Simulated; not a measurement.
# Ti2In2Au4, r2SCAN: a self-consistent calculation at fixed positions

Program: an electronic-structure code (development build), plane waves with its own PAW datasets. The cell is strained, with displaced atoms. It was generated, and needn't be a real material.

## Input

Lengths are in Å, energies in eV and positions fractional. Keys for the starting density, mixing and convergence are left out.

```yaml
crystal:
  lattice:
    - [-3.048083, -0.041734, 3.207295]
    - [3.174984, -0.000352, 3.334196]
    - [0.041383, 6.509395, -0.042086]
  atoms:
    - { symbol: Ti, position: [0.03708, 0.974733, 0.506559] }
    - { symbol: Ti, position: [0.454835, 0.548913, 0.980749] }
    - { symbol: In, position: [0.995855, 0.036288, 0.997981] }
    - { symbol: In, position: [0.518691, 0.497924, 0.501886] }
    - { symbol: Au, position: [0.984175, 0.534855, 0.2484] }
    - { symbol: Au, position: [0.517628, 0.029981, 0.701936] }
    - { symbol: Au, position: [0.030126, 0.522259, 0.747694] }
    - { symbol: Au, position: [0.501652, 0.962592, 0.263161] }
kpoints:
  mp_grid: { grid: [4, 4, 3], shift: [0.0, 0.5, 0.5] }
magnetization:
  spin_polarized: false
scf:
  occupations: { method: fermi_dirac }
  lower_state_search: "off"
hamiltonian:
  pseudopotentials: { kind: paw }
  xc: r2scan
basis:
  ecutwfc: 500
```

## Result

- Free energy: -68887.2640 eV per cell, -8610.9080 eV per atom (its zero depends on the PAW datasets)
- Energy extrapolated to zero smearing: -68887.1943 eV per cell
- Valence electrons: 126
- k-points at the start of the run: 24
- Spin: not polarised

Electrons near each atom are the smooth valence density's integral over a sphere (radii in Å: Ti 1.40, In 1.40, Au 1.40). The spheres may overlap, only waves up to 11 Å⁻¹ are summed, and the values aren't ionic charges.

| Atom | Electrons |
|---|---|
| Ti 1 | 11.10 |
| Ti 2 | 10.95 |
| In 3 | 11.64 |
| In 4 | 11.87 |
| Au 5 | 18.12 |
| Au 6 | 18.24 |
| Au 7 | 18.22 |
| Au 8 | 18.15 |

Long-wave Fourier components of the smooth valence density, as its integral over the cell times exp(-iG·r), in electrons:

| h k l | d, Å | Re | Im |
|---|---|---|---|
| 0 0 1 | 6.508 | -6.60 | 1.26 |
| 0 1 0 | 4.598 | -0.10 | 8.13 |
| 1 0 0 | 4.419 | -0.05 | -2.88 |
| 0 1 1 | 3.757 | 2.61 | -1.44 |
| 0 1 -1 | 3.755 | -10.2 | 1.05 |
| 1 0 -1 | 3.688 | 3.62 | -1.47 |
| 1 0 1 | 3.625 | 9.48 | -1.77 |
| 1 1 0 | 3.269 | -17.2 | 3.27 |
| 0 0 2 | 3.254 | -16.4 | -4.46 |
| 1 -1 0 | 3.110 | -19.1 | 1.06 |
| 1 1 -1 | 2.937 | 12.2 | -3.80 |
| 1 1 1 | 2.905 | -3.99 | 1.36 |
| 1 -1 -1 | 2.821 | 4.23 | 8.45 |
| 1 -1 1 | 2.791 | 2.43 | 9.90 |

This state isn't known to be the ground state.
